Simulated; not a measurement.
# Ta4Ge4, a composed functional: a self-consistent calculation at fixed positions

Program: an electronic-structure code (development build), plane waves with its own PAW datasets. The cell is a known structure type with other elements put in, then strained and with its atoms displaced. It was generated, and needn't be a real material.

## Input

Lengths are in Å, energies in eV and positions fractional. Keys for the starting density, mixing and convergence are left out.

```yaml
crystal:
  lattice:
    - [3.7584, 0.033236, 0.021908]
    - [0.059637, 6.662475, 0.103329]
    - [0.030112, 0.079152, 5.009176]
  atoms:
    - { symbol: Ta, position: [0.035222, 0.483573, 0.021079] }
    - { symbol: Ta, position: [0.442788, 0.515953, 0.502687] }
    - { symbol: Ge, position: [0.986315, 0.796189, 0.661726] }
    - { symbol: Ge, position: [0.974082, 0.248124, 0.628539] }
    - { symbol: Ge, position: [0.512506, 0.256845, 0.074465] }
    - { symbol: Ge, position: [0.486221, 0.716907, 0.103721] }
    - { symbol: Ta, position: [0.527443, 0.991323, 0.542713] }
    - { symbol: Ta, position: [0.989061, 0.01323, 0.005053] }
kpoints:
  mp_grid: { grid: [3, 2, 2], shift: [0, 0, 0] }
magnetization:
  spin_polarized: false
scf:
  occupations: { method: fermi_dirac, width: 0.025 }
hamiltonian:
  pseudopotentials: { kind: paw }
  xc:
    exchange: pbe
    correlation: pbe
    exx: [{ coeff: 0.357, omega: 0.639 }, { coeff: 0.052 }]
basis:
  ecutwfc: 420
```

## Result

The hybrid ran on the mesh above. Its free energy and density were then corrected to a 5×3×4 mesh, by adding the change that a PBE run showed between the two meshes.

- Free energy: -56910.4341 eV per cell, -7113.8043 eV per atom (its zero depends on the PAW datasets)
- Valence electrons: 108
- k-points at the start of the run: 8
- Spin: not polarised

Electrons near each atom are the smooth valence density's integral over a sphere (radii in Å: Ta 1.40, Ge 1.40). The spheres may overlap, only waves up to 11 Å⁻¹ are summed, and the values aren't ionic charges.

| Atom | Electrons |
|---|---|
| Ta 1 | 11.70 |
| Ta 2 | 11.33 |
| Ge 3 | 14.01 |
| Ge 4 | 13.69 |
| Ge 5 | 13.71 |
| Ge 6 | 13.61 |
| Ta 7 | 11.56 |
| Ta 8 | 11.66 |

Long-wave Fourier components of the smooth valence density, as its integral over the cell times exp(-iG·r), in electrons:

| h k l | d, Å | Re | Im |
|---|---|---|---|
| 0 1 0 | 6.659 | 0.69 | -1.13 |
| 0 0 1 | 5.007 | 5.89 | 7.39 |
| 0 1 1 | 4.063 | -3.35 | 5.40 |
| 0 1 -1 | 3.943 | -4.00 | -9.68 |
| 1 0 0 | 3.758 | 0.47 | -0.18 |
| 0 2 0 | 3.330 | -9.54 | 1.76 |
| 1 1 0 | 3.297 | 7.96 | 3.96 |
| 1 -1 0 | 3.248 | 2.85 | 8.93 |
| 1 0 1 | 3.022 | -5.10 | 21.3 |
| 1 0 -1 | 2.989 | -0.31 | -23.8 |
| 0 2 1 | 2.813 | -10.5 | -7.28 |
| 1 1 1 | 2.787 | -1.37 | 0.84 |
| 0 2 -1 | 2.734 | 1.92 | -0.87 |
| 1 -1 -1 | 2.732 | -1.66 | -4.31 |

This state isn't known to be the ground state.
